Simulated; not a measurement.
# Li2Ga4Pd2, r2SCAN: a self-consistent calculation at fixed positions

Program: an electronic-structure code (development build), plane waves with its own PAW datasets. The cell is strained, with displaced atoms. It was generated, and needn't be a real material.

## Input

Lengths are in Å, energies in eV and positions fractional. Keys for the starting density, mixing and convergence are left out.

```yaml
crystal:
  lattice:
    - [-3.014636, 0.034788, 3.026099]
    - [3.02675, 0.041851, 3.038213]
    - [0.007064, 6.058801, 0.076639]
  atoms:
    - { symbol: Li, position: [0.976213, 0.990414, 0.985206] }
    - { symbol: Li, position: [0.536021, 0.485176, 0.493453] }
    - { symbol: Ga, position: [0.004519, 0.518627, 0.236556] }
    - { symbol: Ga, position: [0.454961, 0.96923, 0.747676] }
    - { symbol: Ga, position: [0.037238, 0.493596, 0.77647] }
    - { symbol: Ga, position: [0.493635, 0.005689, 0.254443] }
    - { symbol: Pd, position: [0.966654, 0.978163, 0.529524], spin: 1.0 }
    - { symbol: Pd, position: [0.450021, 0.531787, 0.028554], spin: 1.0 }
kpoints:
  mp_grid: { grid: [4, 4, 3], shift: [0.0, 0.0, 0.0] }
magnetization:
  spin_polarized: true
scf:
  occupations: { method: tetrahedron }
hamiltonian:
  pseudopotentials: { kind: paw }
  xc: r2scan
basis:
  ecutwfc: 500
```

## Result

- Free energy: -29546.0689 eV per cell, -3693.2586 eV per atom (its zero depends on the PAW datasets)
- Valence electrons: 94
- k-points at the start of the run: 26
- Spin: collinear, with every site's spin moment under 0.01 μB

Electrons near each atom are the smooth valence density's integral over a sphere (radii in Å: Li 1.40, Ga 1.40, Pd 1.40). The spheres may overlap, only waves up to 11 Å⁻¹ are summed, and the values aren't ionic charges.

| Atom | Electrons |
|---|---|
| Li 1 | 3.20 |
| Li 2 | 3.07 |
| Ga 3 | 12.29 |
| Ga 4 | 12.27 |
| Ga 5 | 12.28 |
| Ga 6 | 12.16 |
| Pd 7 | 17.53 |
| Pd 8 | 17.72 |

Long-wave Fourier components of the smooth valence density, as its integral over the cell times exp(-iG·r), in electrons:

| h k l | d, Å | Re | Im |
|---|---|---|---|
| 0 0 1 | 6.057 | 2.42 | 0.12 |
| 0 1 0 | 4.288 | 0.05 | 7.26 |
| 1 0 0 | 4.271 | 0.57 | -6.76 |
| 0 1 1 | 3.532 | -24.8 | 6.00 |
| 1 0 1 | 3.518 | -14.8 | -2.29 |
| 0 1 -1 | 3.468 | -23.3 | -3.68 |
| 1 0 -1 | 3.464 | -20.8 | -12.0 |
| 1 1 0 | 3.031 | -8.84 | 4.36 |
| 0 0 2 | 3.029 | -10.2 | -6.20 |
| 1 -1 0 | 3.021 | -10.5 | 6.35 |
| 1 1 1 | 2.739 | 1.82 | -0.17 |
| 1 -1 -1 | 2.706 | -0.81 | 4.75 |
| 1 -1 1 | 2.701 | -5.13 | 6.30 |
| 1 1 -1 | 2.684 | -4.20 | -2.45 |

This state isn't known to be the ground state.
